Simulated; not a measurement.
# LaCu2, PBE: a self-consistent calculation at fixed positions

Program: an electronic-structure code (development build), plane waves with its own PAW datasets. The cell matches entry 1524225 of the Crystallography Open Database, at 1.029 times its volume per atom.

## Input

Lengths are in Å, energies in eV and positions fractional. Keys for the starting density, mixing and convergence are left out.

```yaml
crystal:
  lattice:
    - [4.3861967, 0.0, 0.0]
    - [-2.19309835, 3.79855739, 0.0]
    - [0.0, 0.0, 3.85520948]
  atoms:
    - { symbol: La, position: [0.0, 0.0, 0.0] }
    - { symbol: Cu, position: [0.3333, 0.6667, 0.5] }
    - { symbol: Cu, position: [0.6666, 0.3333, 0.5] }
kpoints:
  mp_grid: { grid: [5, 5, 5], shift: [0.0, 0.0, 0.0] }
magnetization:
  spin_polarized: true
scf:
  occupations: { method: fermi_dirac }
hamiltonian:
  pseudopotentials: { kind: paw }
  xc: pbe
basis:
  ecutwfc: 420
```

## Result

- Free energy: -19501.1549 eV per cell, -6500.3850 eV per atom (its zero depends on the PAW datasets)
- Energy extrapolated to zero smearing: -19501.1268 eV per cell
- Valence electrons: 49
- k-points at the start of the run: 27
- Spin: collinear, with every site's spin moment under 0.01 μB

Electrons near each atom are the smooth valence density's integral over a sphere (radii in Å: La 1.40, Cu 1.40). The spheres may overlap, only waves up to 11 Å⁻¹ are summed, and the values aren't ionic charges.

| Atom | Electrons |
|---|---|
| La 1 | 8.30 |
| Cu 2 | 18.54 |
| Cu 3 | 18.54 |

Long-wave Fourier components of the smooth valence density, as its integral over the cell times exp(-iG·r), in electrons:

| h k l | d, Å | Re | Im |
|---|---|---|---|
| 0 0 1 | 3.855 | -26.4 | 0.00 |
| 1 0 0 | 3.799 | -10.4 | -0.01 |
| 1 -1 0 | 3.799 | -10.4 | -0.01 |
| 0 1 0 | 3.799 | -10.4 | 0.00 |
| 1 0 1 | 2.706 | 17.1 | 0.00 |
| 1 0 -1 | 2.706 | 17.1 | 0.00 |
| 1 -1 1 | 2.706 | 17.1 | 0.00 |
| 1 -1 -1 | 2.706 | 17.1 | 0.00 |
| 0 1 1 | 2.706 | 17.1 | 0.00 |
| 0 1 -1 | 2.706 | 17.1 | 0.00 |
| 2 -1 0 | 2.193 | 26.2 | 0.02 |
| 1 1 0 | 2.193 | 26.2 | 0.01 |
| 1 -2 0 | 2.193 | 26.2 | 0.01 |
| 0 0 2 | 1.928 | 23.2 | 0.00 |

This state isn't known to be the ground state.
